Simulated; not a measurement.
# Hf8O15C, PBE: a self-consistent calculation at fixed positions

Program: an electronic-structure code (development build), plane waves with its own PAW datasets. The cell is a crystal's, with a point defect. It was generated, and needn't be a real material.

## Input

Lengths are in Å, energies in eV and positions fractional. Keys for the starting density, mixing and convergence are left out.

```yaml
crystal:
  lattice:
    - [0.0, 5.14848921, 5.14848921]
    - [5.14848921, 0.0, 5.14848921]
    - [5.14848921, 5.14848921, 0.0]
  atoms:
    - { symbol: Hf, position: [0.0, 0.0, 0.0] }
    - { symbol: Hf, position: [0.0, 0.0, 0.5] }
    - { symbol: Hf, position: [0.0, 0.5, 0.0] }
    - { symbol: Hf, position: [0.0, 0.5, 0.5] }
    - { symbol: Hf, position: [0.5, 0.0, 0.0] }
    - { symbol: Hf, position: [0.5, 0.0, 0.5] }
    - { symbol: Hf, position: [0.5, 0.5, 0.0] }
    - { symbol: Hf, position: [0.5, 0.5, 0.5] }
    - { symbol: O, position: [0.125, 0.125, 0.125] }
    - { symbol: O, position: [0.125, 0.125, 0.625] }
    - { symbol: O, position: [0.125, 0.625, 0.125] }
    - { symbol: O, position: [0.125, 0.625, 0.625] }
    - { symbol: O, position: [0.625, 0.125, 0.125] }
    - { symbol: O, position: [0.625, 0.125, 0.625] }
    - { symbol: O, position: [0.625, 0.625, 0.125] }
    - { symbol: O, position: [0.625, 0.625, 0.625] }
    - { symbol: O, position: [0.375, 0.375, 0.375] }
    - { symbol: O, position: [0.375, 0.375, 0.875] }
    - { symbol: O, position: [0.375, 0.875, 0.375] }
    - { symbol: O, position: [0.375, 0.875, 0.875] }
    - { symbol: O, position: [0.875, 0.375, 0.375] }
    - { symbol: O, position: [0.875, 0.375, 0.875] }
    - { symbol: O, position: [0.875, 0.875, 0.375] }
    - { symbol: C, position: [0.875, 0.875, 0.875], spin: 1.0 }
kpoints:
  mp_grid: { grid: [3, 3, 3], shift: [0.0, 0.0, 0.0] }
magnetization:
  spin_polarized: true
scf:
  occupations: { method: fermi_dirac, width: 0.0215 }
hamiltonian:
  pseudopotentials: { kind: paw }
  xc: pbe
basis:
  ecutwfc: 420
total_charge: -1
```

## Result

- Free energy: -134551.3291 eV per cell, -5606.3054 eV per atom (its zero depends on the PAW datasets)
- Energy extrapolated to zero smearing: -134551.3218 eV per cell
- Valence electrons: 303
- k-points at the start of the run: 4
- Spin: collinear

Electrons near each atom are the smooth valence density's integral over a sphere (radii in Å: Hf 1.40, O 0.95, C 1.06). The spheres may overlap, only waves up to 11 Å⁻¹ are summed, and the values aren't ionic charges. The spin moments are the program's own, from other spheres that don't overlap.

| Atom | Electrons | Spin moment, μB |
|---|---|---|
| Hf 1 | 24.12 | 0.01 |
| Hf 2 | 24.12 | 0.01 |
| Hf 3 | 24.12 | 0.01 |
| Hf 4 | 24.03 | 0.00 |
| Hf 5 | 24.12 | 0.01 |
| Hf 6 | 24.03 | 0.00 |
| Hf 7 | 24.03 | 0.00 |
| Hf 8 | 24.03 | 0.00 |
| O 9 | 5.79 | 0.06 |
| O 10 | 5.79 | 0.03 |
| O 11 | 5.79 | 0.03 |
| O 12 | 5.79 | 0.03 |
| O 13 | 5.79 | 0.03 |
| O 14 | 5.79 | 0.03 |
| O 15 | 5.79 | 0.03 |
| O 16 | 5.79 | 0.00 |
| O 17 | 5.79 | 0.02 |
| O 18 | 5.79 | 0.00 |
| O 19 | 5.79 | 0.00 |
| O 20 | 5.79 | 0.00 |
| O 21 | 5.79 | 0.00 |
| O 22 | 5.79 | 0.00 |
| O 23 | 5.79 | 0.00 |
| C 24 | 3.93 | 0.44 |

Long-wave Fourier components of the smooth valence density, as its integral over the cell times exp(-iG·r), in electrons:

| h k l | d, Å | Re | Im |
|---|---|---|---|
| 0 0 1 | 5.945 | -1.29 | -1.36 |
| 0 1 0 | 5.945 | -1.29 | -1.36 |
| 1 0 0 | 5.945 | -1.29 | -1.36 |
| 1 1 1 | 5.945 | 1.29 | -1.36 |
| 0 1 1 | 5.149 | 0.00 | -1.93 |
| 1 0 1 | 5.149 | 0.00 | -1.93 |
| 1 1 0 | 5.149 | 0.00 | -1.93 |
| 0 1 -1 | 3.640 | -1.94 | 0.00 |
| 1 0 -1 | 3.640 | -1.94 | 0.00 |
| 1 1 2 | 3.640 | 1.94 | 0.00 |
| 1 2 1 | 3.640 | 1.94 | 0.00 |
| 1 -1 0 | 3.640 | -1.94 | 0.00 |
| 2 1 1 | 3.640 | 1.94 | 0.00 |
| 0 1 2 | 3.105 | 1.42 | -1.43 |

This state isn't known to be the ground state.
